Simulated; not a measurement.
# Li3Au3Ga2, PBE: a self-consistent calculation at fixed positions

Program: an electronic-structure code (development build), plane waves with its own PAW datasets. The cell is a known structure type with other elements put in, then strained and with its atoms displaced. It was generated, and needn't be a real material.

## Input

Lengths are in Å, energies in eV and positions fractional. Keys for the starting density, mixing and convergence are left out.

```yaml
crystal:
  lattice:
    - [5.090707, -0.130661, -0.297398]
    - [-2.658509, 4.293829, 0.112524]
    - [-2.92727, 1.426486, 6.251887]
  atoms:
    - { symbol: Li, position: [0.512219, 0.525684, 0.493979] }
    - { symbol: Au, position: [0.469943, 0.002588, 0.992735] }
    - { symbol: Au, position: [0.986713, 0.523288, 0.001345] }
    - { symbol: Au, position: [0.51705, 0.498517, 0.015881] }
    - { symbol: Ga, position: [0.25748, 0.770347, 0.735368] }
    - { symbol: Ga, position: [0.776792, 0.260464, 0.271645] }
    - { symbol: Li, position: [0.064476, 0.896154, 0.228384] }
    - { symbol: Li, position: [0.926603, 0.061291, 0.773603] }
kpoints:
  mp_grid: { grid: [5, 4, 3], shift: [0.5, 0.5, 0.0] }
magnetization:
  spin_polarized: false
scf:
  occupations: { method: fermi_dirac, width: 0.0508 }
  lower_state_search: "off"
hamiltonian:
  pseudopotentials: { kind: paw }
  xc: pbe
basis:
  ecutwfc: 420
```

## Result

- Free energy: -47620.9601 eV per cell, -5952.6200 eV per atom (its zero depends on the PAW datasets)
- Energy extrapolated to zero smearing: -47620.9485 eV per cell
- Valence electrons: 92
- k-points at the start of the run: 30
- Spin: not polarised

Electrons near each atom are the smooth valence density's integral over a sphere (radii in Å: Li 1.40, Au 1.40, Ga 1.40). The spheres may overlap, only waves up to 11 Å⁻¹ are summed, and the values aren't ionic charges.

| Atom | Electrons |
|---|---|
| Li 1 | 2.43 |
| Au 2 | 18.92 |
| Au 3 | 18.74 |
| Au 4 | 18.87 |
| Ga 5 | 13.13 |
| Ga 6 | 13.45 |
| Li 7 | 2.85 |
| Li 8 | 2.83 |

Long-wave Fourier components of the smooth valence density, as its integral over the cell times exp(-iG·r), in electrons:

| h k l | d, Å | Re | Im |
|---|---|---|---|
| 0 0 1 | 6.084 | 45.6 | -1.08 |
| 1 -1 -1 | 4.414 | -12.1 | -6.70 |
| 0 1 0 | 4.134 | -12.0 | 2.56 |
| 1 0 0 | 4.037 | -10.9 | 0.17 |
| 1 0 -1 | 4.014 | -30.4 | 1.00 |
| 1 -1 0 | 3.864 | -29.3 | -7.56 |
| 0 1 1 | 3.803 | -29.1 | 6.32 |
| 1 -1 -2 | 3.339 | 7.31 | -2.71 |
| 0 1 -1 | 3.132 | 6.81 | -2.38 |
| 0 0 2 | 3.042 | 15.6 | -0.52 |
| 1 0 1 | 2.953 | 7.37 | -1.82 |
| 1 0 -2 | 2.926 | -12.9 | -1.03 |
| 0 1 2 | 2.733 | -11.1 | 3.99 |
| 1 -1 1 | 2.705 | -10.9 | -7.29 |

This state isn't known to be the ground state.
